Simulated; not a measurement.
# I4F4O8, PBE: a self-consistent calculation at fixed positions

Program: an electronic-structure code (development build), plane waves with its own PAW datasets. The cell is disordered. It was generated, and needn't be a real material.

## Input

Lengths are in Å, energies in eV and positions fractional. Keys for the starting density, mixing and convergence are left out.

```yaml
crystal:
  lattice:
    - [5.940942, 0.801557, -0.16882]
    - [-0.954469, 6.495099, 0.38983]
    - [0.168692, -0.565179, 6.297888]
  atoms:
    - { symbol: I, position: [0.819751, 0.245702, 0.010901] }
    - { symbol: I, position: [0.691372, 0.301787, 0.511646] }
    - { symbol: I, position: [0.664314, 0.691303, 0.207527] }
    - { symbol: I, position: [0.112147, 0.829454, 0.950885] }
    - { symbol: F, position: [0.309739, 0.965043, 0.606881] }
    - { symbol: F, position: [0.96814, 0.71879, 0.547129] }
    - { symbol: F, position: [0.536499, 0.864562, 0.860647] }
    - { symbol: F, position: [0.168169, 0.399824, 0.526946] }
    - { symbol: O, position: [0.753351, 0.622181, 0.789173] }
    - { symbol: O, position: [0.688514, 0.900625, 0.578584] }
    - { symbol: O, position: [0.243565, 0.758163, 0.353497] }
    - { symbol: O, position: [0.017271, 0.020056, 0.410862] }
    - { symbol: O, position: [0.390079, 0.151471, 0.874183] }
    - { symbol: O, position: [0.453223, 0.645757, 0.600731] }
    - { symbol: O, position: [0.462532, 0.063317, 0.216681] }
    - { symbol: O, position: [0.446913, 0.476267, 0.888429] }
kpoints:
  mp_grid: { grid: [3, 3, 3], shift: [0.5, 0.0, 0.5] }
magnetization:
  spin_polarized: false
scf:
  occupations: { method: fermi_dirac }
  lower_state_search: "off"
hamiltonian:
  pseudopotentials: { kind: paw }
  xc: pbe
basis:
  ecutwfc: 420
```

## Result

- Free energy: -37773.5632 eV per cell, -2360.8477 eV per atom (its zero depends on the PAW datasets)
- Energy extrapolated to zero smearing: -37773.2391 eV per cell
- Valence electrons: 144
- k-points at the start of the run: 14
- Spin: not polarised

Electrons near each atom are the smooth valence density's integral over a sphere (radii in Å: I 1.40, F 0.96, O 0.95). The spheres may overlap, only waves up to 11 Å⁻¹ are summed, and the values aren't ionic charges.

| Atom | Electrons |
|---|---|
| I 1 | 14.76 |
| I 2 | 14.61 |
| I 3 | 14.65 |
| I 4 | 14.63 |
| F 5 | 6.44 |
| F 6 | 6.47 |
| F 7 | 6.52 |
| F 8 | 6.46 |
| O 9 | 5.21 |
| O 10 | 5.15 |
| O 11 | 5.13 |
| O 12 | 5.13 |
| O 13 | 5.13 |
| O 14 | 5.13 |
| O 15 | 5.18 |
| O 16 | 5.18 |

Long-wave Fourier components of the smooth valence density, as the integral over the cell of the density times exp(-iG·r), in electrons:

| h k l | d, Å | Re | Im |
|---|---|---|---|
| 0 1 0 | 6.572 | 7.41 | 15.7 |
| 0 0 1 | 6.321 | -2.85 | 8.64 |
| 1 0 0 | 5.996 | -10.9 | 16.6 |
| 0 1 -1 | 4.634 | 5.35 | 2.04 |
| 0 1 1 | 4.482 | 6.31 | 0.91 |
| 1 -1 0 | 4.460 | -9.14 | -14.0 |
| 1 1 0 | 4.399 | 15.1 | -11.9 |
| 1 0 -1 | 4.381 | -7.33 | 5.24 |
| 1 0 1 | 4.320 | 7.62 | -0.33 |
| 1 1 -1 | 3.667 | 9.18 | -5.23 |
| 1 -1 1 | 3.666 | 3.88 | -5.08 |
| 1 -1 -1 | 3.624 | -4.54 | 0.27 |
| 1 1 1 | 3.557 | -0.04 | -6.50 |
| 0 2 0 | 3.286 | -25.5 | 7.42 |

This state isn't known to be the ground state.
